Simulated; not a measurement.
# Li2V4O8, PBE +U: a self-consistent calculation at fixed positions

Program: an electronic-structure code (development build), plane waves with its own PAW datasets. The cell is a known structure type with other elements put in, at an estimated volume. It was generated, and needn't be a real material.

## Input

Lengths are in Å, energies in eV and positions fractional. Keys for the starting density, mixing and convergence are left out.

```yaml
crystal:
  lattice:
    - [0.0, 4.16013618, 4.16013618]
    - [4.16013618, 0.0, 4.16013618]
    - [4.16013618, 4.16013618, 0.0]
  atoms:
    - { symbol: Li, position: [0.125, 0.125, 0.125] }
    - { symbol: Li, position: [0.875, 0.875, 0.875] }
    - { symbol: V, position: [0.5, 0.5, 0.5], spin: 2.0 }
    - { symbol: V, position: [0.0, 0.5, 0.5], spin: 2.0 }
    - { symbol: V, position: [0.5, 0.5, 0.0], spin: 2.0 }
    - { symbol: V, position: [0.5, 0.0, 0.5], spin: 2.0 }
    - { symbol: O, position: [0.261, 0.261, 0.261] }
    - { symbol: O, position: [0.283, 0.739, 0.739] }
    - { symbol: O, position: [0.261, 0.261, 0.717] }
    - { symbol: O, position: [0.739, 0.283, 0.739] }
    - { symbol: O, position: [0.717, 0.261, 0.261] }
    - { symbol: O, position: [0.739, 0.739, 0.739] }
    - { symbol: O, position: [0.261, 0.717, 0.261] }
    - { symbol: O, position: [0.739, 0.739, 0.283] }
kpoints:
  mp_grid: { grid: [4, 4, 4], shift: [0.0, 0.0, 0.0] }
magnetization:
  spin_polarized: true
scf:
  occupations: { method: methfessel_paxton, width: 0.0678 }
hamiltonian:
  pseudopotentials: { kind: paw }
  xc: pbe
  hubbard:
    projectors: all-electron-ortho-atomic
    sites: [{ species: V, l: d, u: 3.36, j: 0.67 }]
basis:
  ecutwfc: 420
```

## Result

- Free energy: -16602.7859 eV per cell, -1185.9133 eV per atom (its zero depends on the PAW datasets)
- Energy extrapolated to zero smearing: -16602.7861 eV per cell
- Valence electrons: 106
- k-points at the start of the run: 36 (the crystal's symmetry wasn't imposed)
- Spin: collinear
- Total spin moment of the cell: about 6.0 μB

Electrons near each atom are the smooth valence density's integral over a sphere (radii in Å: Li 1.40, V 1.40, O 0.95). The spheres may overlap, only waves up to 11 Å⁻¹ are summed, and the values aren't ionic charges. The spin moments are the program's own, from other spheres that don't overlap.

| Atom | Electrons | Spin moment, μB |
|---|---|---|
| Li 1 | 3.59 | 0.00 |
| Li 2 | 3.59 | 0.00 |
| V 3 | 12.95 | 1.23 |
| V 4 | 12.95 | 1.23 |
| V 5 | 12.95 | 1.23 |
| V 6 | 12.91 | 1.10 |
| O 7 | 5.75 | -0.02 |
| O 8 | 5.75 | -0.02 |
| O 9 | 5.75 | -0.02 |
| O 10 | 5.75 | -0.01 |
| O 11 | 5.75 | -0.02 |
| O 12 | 5.75 | -0.02 |
| O 13 | 5.75 | -0.01 |
| O 14 | 5.75 | -0.02 |

Long-wave Fourier components of the smooth valence density, as its integral over the cell times exp(-iG·r), in electrons:

| h k l | d, Å | Re | Im |
|---|---|---|---|
| 0 0 1 | 4.804 | -22.1 | 0.00 |
| 0 1 0 | 4.804 | -22.1 | 0.00 |
| 1 0 0 | 4.804 | -22.1 | 0.00 |
| 1 1 1 | 4.804 | 22.1 | 0.00 |
| 0 1 1 | 4.160 | 0.05 | 0.00 |
| 1 0 1 | 4.160 | -0.05 | 0.00 |
| 1 1 0 | 4.160 | 0.05 | 0.00 |
| 0 1 -1 | 2.942 | 4.58 | 0.00 |
| 1 0 -1 | 2.942 | 4.53 | 0.00 |
| 1 1 2 | 2.942 | -4.53 | 0.00 |
| 1 2 1 | 2.942 | -4.58 | 0.00 |
| 1 -1 0 | 2.942 | 4.58 | 0.00 |
| 2 1 1 | 2.942 | -4.53 | 0.00 |
| 1 1 -1 | 2.509 | 15.5 | 0.00 |

This state isn't known to be the ground state.
